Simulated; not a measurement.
# Sr2S2Rb2, a composed functional: a self-consistent calculation at fixed positions

Program: an electronic-structure code (development build), plane waves with its own PAW datasets. The cell is a known structure type with other elements put in, at an estimated volume. It was generated, and needn't be a real material.

## Input

Lengths are in Å, energies in eV and positions fractional. Keys for the starting density, mixing and convergence are left out.

```yaml
crystal:
  lattice:
    - [4.800842, 0.0, 0.0]
    - [0.0, 4.800842, 0.0]
    - [0.0, 0.0, 7.872991]
  atoms:
    - { symbol: Sr, position: [0.0, 0.0, 0.0] }
    - { symbol: Sr, position: [0.5, 0.5, 0.0] }
    - { symbol: S, position: [0.0, 0.5, 0.1798] }
    - { symbol: S, position: [0.5, 0.0, 0.8202] }
    - { symbol: Rb, position: [0.0, 0.5, 0.6576] }
    - { symbol: Rb, position: [0.5, 0.0, 0.3424] }
kpoints:
  mp_grid: { grid: [4, 4, 3], shift: [0.0, 0.0, 0.5] }
magnetization:
  spin_polarized: false
scf:
  occupations: { method: fermi_dirac }
  lower_state_search: "off"
hamiltonian:
  pseudopotentials: { kind: paw }
  xc: { exchange: { rpw86: 0.5, pbe: 0.5 }, correlation: pbe }
basis:
  ecutwfc: 420
```

## Result

- Free energy: -15519.8912 eV per cell, -2586.6485 eV per atom (its zero depends on the PAW datasets)
- Energy extrapolated to zero smearing: -15519.8058 eV per cell
- Valence electrons: 50
- k-points at the start of the run: 12
- Spin: not polarised

Electrons near each atom are the smooth valence density's integral over a sphere (radii in Å: Sr 1.40, S 1.32, Rb 1.40). The spheres may overlap, only waves up to 11 Å⁻¹ are summed, and the values aren't ionic charges.

| Atom | Electrons |
|---|---|
| Sr 1 | 8.29 |
| Sr 2 | 8.29 |
| S 3 | 5.42 |
| S 4 | 5.42 |
| Rb 5 | 7.48 |
| Rb 6 | 7.48 |

Long-wave Fourier components of the smooth valence density, as its integral over the cell times exp(-iG·r), in electrons:

| h k l | d, Å | Re | Im |
|---|---|---|---|
| 0 0 1 | 7.873 | 13.5 | 0.00 |
| 0 1 1 | 4.099 | 0.00 | -2.12 |
| 0 1 -1 | 4.099 | 0.00 | 2.12 |
| 1 0 1 | 4.099 | 0.00 | 2.12 |
| 1 0 -1 | 4.099 | 0.00 | -2.12 |
| 0 0 2 | 3.937 | 3.05 | 0.00 |
| 1 1 0 | 3.395 | -5.57 | 0.00 |
| 1 -1 0 | 3.395 | -5.57 | 0.00 |
| 1 1 1 | 3.117 | 12.0 | 0.00 |
| 1 1 -1 | 3.117 | 12.0 | 0.00 |
| 1 -1 1 | 3.117 | 12.0 | 0.00 |
| 1 -1 -1 | 3.117 | 12.0 | 0.00 |
| 0 1 2 | 3.044 | 0.00 | 12.0 |
| 0 1 -2 | 3.044 | 0.00 | -12.0 |

This state isn't known to be the ground state.
